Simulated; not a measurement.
# Cs3, PBEsol: a self-consistent calculation at fixed positions

Program: an electronic-structure code (development build), plane waves with its own PAW datasets. The system is an isolated atom, molecule or cluster in a periodic box.

## Input

Lengths are in Å, energies in eV and positions fractional. Keys for the starting density, mixing and convergence are left out.

```yaml
crystal:
  lattice:
    - [18.59875, 0.0, 0.0]
    - [0.0, 18.59875, 0.0]
    - [0.0, 0.0, 18.59875]
  atoms:
    - { symbol: Cs, position: [0.5, 0.5, 0.5] }
    - { symbol: Cs, position: [0.5, 0.278365996, 0.5] }
    - { symbol: Cs, position: [0.278365996, 0.5, 0.5] }
kpoints:
  mp_grid: { grid: [1, 1, 1], shift: [0.0, 0.0, 0.0] }
magnetization:
  spin_polarized: false
scf:
  occupations: { method: fermi_dirac }
  lower_state_search: "off"
hamiltonian:
  pseudopotentials: { kind: paw }
  xc: pbesol
total_charge: 1
basis:
  ecutwfc: 420
```

## Result

- Free energy: -16753.5996 eV per cell, -5584.5332 eV per atom (its zero depends on the PAW datasets)
- Energy extrapolated to zero smearing: -16753.5883 eV per cell
- Valence electrons: 26
- k-points at the start of the run: 1
- Spin: not polarised

Electrons near each atom are the smooth valence density's integral over a sphere (radii in Å: Cs 1.40). The spheres may overlap, only waves up to 11 Å⁻¹ are summed, and the values aren't ionic charges.

| Atom | Electrons |
|---|---|
| Cs 1 | 6.65 |
| Cs 2 | 6.66 |
| Cs 3 | 6.66 |

Long-wave Fourier components of the smooth valence density, as its integral over the cell times exp(-iG·r), in electrons:

| h k l | d, Å | Re | Im |
|---|---|---|---|
| 0 0 1 | 18.599 | -25.2 | 0.00 |
| 0 1 0 | 18.599 | -18.4 | -8.32 |
| 1 0 0 | 18.599 | -18.4 | -8.32 |
| 0 1 1 | 13.151 | 17.8 | 8.05 |
| 0 1 -1 | 13.151 | 17.8 | 8.05 |
| 1 0 1 | 13.151 | 17.8 | 8.05 |
| 1 0 -1 | 13.151 | 17.8 | 8.05 |
| 1 1 0 | 13.151 | 11.2 | 16.0 |
| 1 -1 0 | 13.151 | 11.4 | 0.00 |
| 1 1 1 | 10.738 | -10.8 | -15.5 |
| 1 1 -1 | 10.738 | -10.8 | -15.5 |
| 1 -1 1 | 10.738 | -11.0 | 0.00 |
| 1 -1 -1 | 10.738 | -11.0 | 0.00 |
| 0 0 2 | 9.299 | 22.9 | 0.00 |

This state isn't known to be the ground state.
